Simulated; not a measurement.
# Cu6S6, PBE: a self-consistent calculation at fixed positions

Program: an electronic-structure code (development build), plane waves with its own PAW datasets. The cell is a crystal's, with a point defect. It was generated, and needn't be a real material.

## Input

Lengths are in Å, energies in eV and positions fractional. Keys for the starting density, mixing and convergence are left out.

```yaml
crystal:
  lattice:
    - [3.945992, 0.010022, 0.004438]
    - [-1.964316, 3.381479, 0.005551]
    - [0.019154, 0.038721, 16.447997]
  atoms:
    - { symbol: Cu, position: [0.346348, 0.681614, 0.11251] }
    - { symbol: S, position: [0.673167, 0.342828, 0.608907] }
    - { symbol: Cu, position: [0.317682, 0.649828, 0.392074] }
    - { symbol: Cu, position: [0.646062, 0.370154, 0.892047] }
    - { symbol: Cu, position: [0.334459, 0.703444, 0.754986] }
    - { symbol: Cu, position: [0.675144, 0.316952, 0.243734] }
    - { symbol: S, position: [0.998488, 0.995388, 0.053159] }
    - { symbol: S, position: [0.006623, 0.012926, 0.561394] }
    - { symbol: Cu, position: [0.992861, 0.985868, 0.436132] }
    - { symbol: S, position: [0.014879, 0.030711, 0.940393] }
    - { symbol: S, position: [0.305686, 0.683434, 0.248103] }
    - { symbol: S, position: [0.671999, 0.343201, 0.754318] }
kpoints:
  mp_grid: { grid: [5, 5, 2], shift: [0.5, 0.5, 0.0] }
magnetization:
  spin_polarized: false
scf:
  occupations: { method: fermi_dirac }
  lower_state_search: "off"
hamiltonian:
  pseudopotentials: { kind: paw }
  xc: pbe
basis:
  ecutwfc: 420
```

## Result

- Free energy: -45160.0766 eV per cell, -3763.3397 eV per atom (its zero depends on the PAW datasets)
- Energy extrapolated to zero smearing: -45159.9776 eV per cell
- Valence electrons: 150
- k-points at the start of the run: 26
- Spin: not polarised

Electrons near each atom are the smooth valence density's integral over a sphere (radii in Å: Cu 1.40, S 1.32). The spheres may overlap, only waves up to 11 Å⁻¹ are summed, and the values aren't ionic charges.

| Atom | Electrons |
|---|---|
| Cu 1 | 18.47 |
| S 2 | 5.20 |
| Cu 3 | 18.38 |
| Cu 4 | 18.59 |
| Cu 5 | 18.62 |
| Cu 6 | 18.66 |
| S 7 | 5.74 |
| S 8 | 5.37 |
| Cu 9 | 18.66 |
| S 10 | 5.79 |
| S 11 | 5.59 |
| S 12 | 5.53 |

Long-wave Fourier components of the smooth valence density, as the integral over the cell of the density times exp(-iG·r), in electrons:

| h k l | d, Å | Re | Im |
|---|---|---|---|
| 0 0 1 | 16.448 | -0.45 | -13.5 |
| 0 0 2 | 8.224 | -10.8 | 22.0 |
| 0 0 3 | 5.483 | -14.8 | -22.4 |
| 0 0 4 | 4.112 | -7.88 | 19.9 |
| 1 0 0 | 3.417 | -18.5 | -11.1 |
| 1 -1 0 | 3.402 | -18.6 | 7.14 |
| 0 1 0 | 3.386 | -16.8 | 14.1 |
| 1 0 1 | 3.349 | -24.1 | 5.04 |
| 1 0 -1 | 3.343 | -14.9 | 11.0 |
| 1 -1 -1 | 3.332 | -22.0 | -12.0 |
| 1 -1 1 | 3.331 | -3.47 | -6.85 |
| 0 1 1 | 3.320 | -13.3 | -8.47 |
| 0 1 -1 | 3.314 | -19.1 | -6.19 |
| 0 0 5 | 3.290 | 0.80 | -6.10 |

This state isn't known to be the ground state.
